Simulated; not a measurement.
# W7, PBE: a self-consistent calculation at fixed positions

Program: an electronic-structure code (development build), plane waves with its own PAW datasets. The cell is disordered. It was generated, and needn't be a real material.

## Input

Lengths are in Å, energies in eV and positions fractional. Keys for the starting density, mixing and convergence are left out.

```yaml
crystal:
  lattice:
    - [4.292536, -0.511374, 1.084942]
    - [0.376881, 5.354897, -0.077542]
    - [-0.63111, 0.800981, 4.787047]
  atoms:
    - { symbol: W, position: [0.369146, 0.01448, 0.90733] }
    - { symbol: W, position: [0.858555, 0.778314, 0.86469] }
    - { symbol: W, position: [0.364783, 0.498784, 0.889517] }
    - { symbol: W, position: [0.637194, 0.517197, 0.330051] }
    - { symbol: W, position: [0.872811, 0.11977, 0.186801] }
    - { symbol: W, position: [0.249415, 0.840417, 0.433112] }
    - { symbol: W, position: [0.965344, 0.259423, 0.657547] }
kpoints:
  mp_grid: { grid: [4, 4, 4], shift: [0.0, 0.0, 0.5] }
magnetization:
  spin_polarized: false
scf:
  occupations: { method: fermi_dirac }
  lower_state_search: "off"
hamiltonian:
  pseudopotentials: { kind: paw }
  xc: pbe
basis:
  ecutwfc: 420
```

## Result

- Free energy: -72685.4601 eV per cell, -10383.6372 eV per atom (its zero depends on the PAW datasets)
- Energy extrapolated to zero smearing: -72685.3522 eV per cell
- Valence electrons: 98
- k-points at the start of the run: 32
- Spin: not polarised

Electrons near each atom are the smooth valence density's integral over a sphere (radii in Å: W 1.40). The spheres may overlap, only waves up to 11 Å⁻¹ are summed, and the values aren't ionic charges.

| Atom | Electrons |
|---|---|
| W 1 | 13.08 |
| W 2 | 13.07 |
| W 3 | 12.85 |
| W 4 | 12.76 |
| W 5 | 12.94 |
| W 6 | 12.74 |
| W 7 | 12.92 |

Long-wave Fourier components of the smooth valence density, as its integral over the cell times exp(-iG·r), in electrons:

| h k l | d, Å | Re | Im |
|---|---|---|---|
| 0 1 0 | 5.305 | 4.39 | 1.73 |
| 0 0 1 | 4.820 | 7.64 | 6.17 |
| 1 0 0 | 4.428 | 3.26 | -0.17 |
| 0 1 1 | 3.858 | 4.11 | 0.04 |
| 1 -1 0 | 3.513 | 4.98 | 1.78 |
| 1 0 1 | 3.443 | 3.60 | 3.80 |
| 0 1 -1 | 3.334 | 4.36 | 0.51 |
| 1 1 0 | 3.296 | 14.9 | -11.9 |
| 1 0 -1 | 3.105 | -12.7 | -2.97 |
| 1 1 1 | 2.962 | -14.9 | -1.03 |
| 1 -1 -1 | 2.859 | 10.7 | 0.45 |
| 1 -1 1 | 2.819 | 5.29 | 3.27 |
| 0 2 0 | 2.652 | 4.25 | -0.10 |
| 1 1 -1 | 2.530 | -3.15 | 24.0 |

This state isn't known to be the ground state.
